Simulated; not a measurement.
# Ba2YCu4O8, r2SCAN +U: a self-consistent calculation at fixed positions

Program: an electronic-structure code (development build), plane waves with its own PAW datasets. The cell matches entry 1559344 of the Crystallography Open Database, at 1.034 times its volume per atom.

## Input

Lengths are in Å, energies in eV and positions fractional. Keys for the starting density, mixing and convergence are left out.

```yaml
crystal:
  lattice:
    - [-3.8775597, 0.0, 0.0]
    - [0.0, -1.95597299, 13.72923133]
    - [0.0, 1.95597299, 13.72923133]
  atoms:
    - { symbol: Ba, position: [0.5, 0.6367, 0.6367] }
    - { symbol: Ba, position: [0.5, 0.3633, 0.3633] }
    - { symbol: "Y", position: [0.5, 0.5, 0.5] }
    - { symbol: Cu, position: [0.0, 0.2123, 0.2123] }
    - { symbol: Cu, position: [0.0, 0.7877, 0.7877] }
    - { symbol: Cu, position: [0.0, 0.0613, 0.0613] }
    - { symbol: Cu, position: [0.0, 0.9387, 0.9387] }
    - { symbol: O, position: [0.0, 0.1447, 0.1447] }
    - { symbol: O, position: [0.0, 0.8553, 0.8553] }
    - { symbol: O, position: [0.5, 0.0526, 0.0526] }
    - { symbol: O, position: [0.5, 0.9474, 0.9474] }
    - { symbol: O, position: [0.0, 0.5537, 0.5537] }
    - { symbol: O, position: [0.0, 0.4463, 0.4463] }
    - { symbol: O, position: [0.0, 0.7194, 0.7194] }
    - { symbol: O, position: [0.0, 0.2806, 0.2806] }
kpoints:
  mp_grid: { grid: [5, 5, 5], shift: [0.0, 0.0, 0.0] }
magnetization:
  spin_polarized: false
scf:
  occupations: { method: fermi_dirac }
  lower_state_search: "off"
hamiltonian:
  pseudopotentials: { kind: paw }
  xc: r2scan
  hubbard:
    projectors: all-electron-ortho-atomic
    sites: [{ species: Cu, l: d, u_eff: 3.42 }]
basis:
  ecutwfc: 500
```

## Result

- Free energy: -46866.4443 eV per cell, -3124.4296 eV per atom (its zero depends on the PAW datasets)
- Energy extrapolated to zero smearing: -46866.3865 eV per cell
- Valence electrons: 155
- k-points at the start of the run: 27
- Spin: not polarised

Electrons near each atom are the smooth valence density's integral over a sphere (radii in Å: Ba 1.40, Y 1.40, Cu 1.40, O 0.95). The spheres may overlap, only waves up to 11 Å⁻¹ are summed, and the values aren't ionic charges.

| Atom | Electrons |
|---|---|
| Ba 1 | 7.36 |
| Ba 2 | 7.36 |
| Y 3 | 8.84 |
| Cu 4 | 19.30 |
| Cu 5 | 19.30 |
| Cu 6 | 19.07 |
| Cu 7 | 19.07 |
| O 8 | 5.66 |
| O 9 | 5.66 |
| O 10 | 5.70 |
| O 11 | 5.70 |
| O 12 | 5.69 |
| O 13 | 5.69 |
| O 14 | 5.64 |
| O 15 | 5.64 |

Eigenvalues of the Hubbard occupation matrices (for one spin):

- Cu 4 3d: 0.72 0.97 0.99 1.00 1.00
- Cu 5 3d: 0.72 0.97 0.99 1.00 1.00
- Cu 6 3d: 0.76 0.97 0.99 0.99 1.00
- Cu 7 3d: 0.76 0.97 0.99 0.99 1.00

Long-wave Fourier components of the smooth valence density, as its integral over the cell times exp(-iG·r), in electrons:

| h k l | d, Å | Re | Im |
|---|---|---|---|
| 0 1 1 | 13.729 | 6.04 | 0.00 |
| 0 2 2 | 6.865 | 19.4 | 0.00 |
| 0 3 3 | 4.576 | -20.8 | 0.00 |
| 1 0 0 | 3.878 | 67.4 | 0.00 |
| 0 1 0 | 3.873 | 28.0 | 0.00 |
| 0 0 1 | 3.873 | 28.0 | 0.00 |
| 1 1 1 | 3.732 | -22.4 | 0.00 |
| 1 -1 -1 | 3.732 | -22.4 | 0.00 |
| 0 2 1 | 3.597 | -9.84 | 0.00 |
| 0 1 2 | 3.597 | -9.84 | 0.00 |
| 0 4 4 | 3.432 | -38.6 | 0.00 |
| 1 2 2 | 3.376 | 18.7 | 0.00 |
| 1 -2 -2 | 3.376 | 18.7 | 0.00 |
| 0 3 2 | 3.186 | 5.72 | 0.00 |

This state isn't known to be the ground state.
